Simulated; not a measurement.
# NaCrS2, a composed functional: a self-consistent calculation at fixed positions

Program: an electronic-structure code (development build), plane waves with its own PAW datasets. The cell matches entry 9012108 of the Crystallography Open Database, at 1.002 times its volume per atom.

## Input

Lengths are in Å, energies in eV and positions fractional. Keys for the starting density, mixing and convergence are left out.

```yaml
crystal:
  lattice:
    - [1.77946329, 1.02737597, 6.46013078]
    - [-1.77946329, 1.02737597, 6.46013078]
    - [0.0, -2.05475193, 6.46013078]
  atoms:
    - { symbol: Na, position: [0.5, 0.5, 0.5] }
    - { symbol: Cr, position: [0.0, 0.0, 0.0], spin: 3.0 }
    - { symbol: S, position: [0.2667, 0.2667, 0.2667] }
    - { symbol: S, position: [0.7333, 0.7333, 0.7333] }
kpoints:
  mp_grid: { grid: [4, 4, 4], shift: [0, 0, 0] }
magnetization:
  spin_polarized: true
scf:
  occupations: { method: fermi_dirac, width: 0.0883 }
hamiltonian:
  pseudopotentials: { kind: paw }
  xc: { preset: r2scan0, exx: 0.395 }
basis:
  ecutwfc: 500
```

## Result

The hybrid ran on the mesh above. Its free energy and density were then corrected to a 6×6×6 mesh, by adding the change that an r2SCAN run showed between the two meshes.

- Free energy: -6685.0005 eV per cell, -1671.2501 eV per atom (its zero depends on the PAW datasets)
- Valence electrons: 35
- k-points at the start of the run: 13
- Spin: collinear
- Total spin moment of the cell: about 3.0 μB

Electrons near each atom are the smooth valence density's integral over a sphere (radii in Å: Na 1.40, Cr 1.40, S 1.32). The spheres may overlap, only waves up to 11 Å⁻¹ are summed, and the values aren't ionic charges. The spin moments are the program's own, from other spheres that don't overlap.

| Atom | Electrons | Spin moment, μB |
|---|---|---|
| Na 1 | 8.31 | 0.00 |
| Cr 2 | 13.24 | 2.92 |
| S 3 | 5.51 | -0.09 |
| S 4 | 5.51 | -0.09 |

Long-wave Fourier components of the smooth valence density, as its integral over the cell times exp(-iG·r), in electrons:

| h k l | d, Å | Re | Im |
|---|---|---|---|
| 1 1 1 | 6.460 | 7.50 | 0.00 |
| 2 2 2 | 3.230 | 11.6 | 0.00 |
| 0 0 1 | 3.044 | 2.09 | 0.00 |
| 0 1 0 | 3.044 | 2.09 | 0.00 |
| 1 0 0 | 3.044 | 2.09 | 0.00 |
| 0 1 1 | 2.937 | 10.7 | 0.00 |
| 1 0 1 | 2.937 | 10.7 | 0.00 |
| 1 1 0 | 2.937 | 10.7 | 0.00 |
| 1 1 2 | 2.600 | 18.3 | 0.00 |
| 1 2 1 | 2.600 | 18.3 | 0.00 |
| 2 1 1 | 2.600 | 18.3 | 0.00 |
| 1 2 2 | 2.412 | 0.23 | 0.00 |
| 2 1 2 | 2.412 | 0.23 | 0.00 |
| 2 2 1 | 2.412 | 0.23 | 0.00 |

This state isn't known to be the ground state. A hybrid can settle in a wrong state on a partly filled d or f shell, so these values are doubtful.
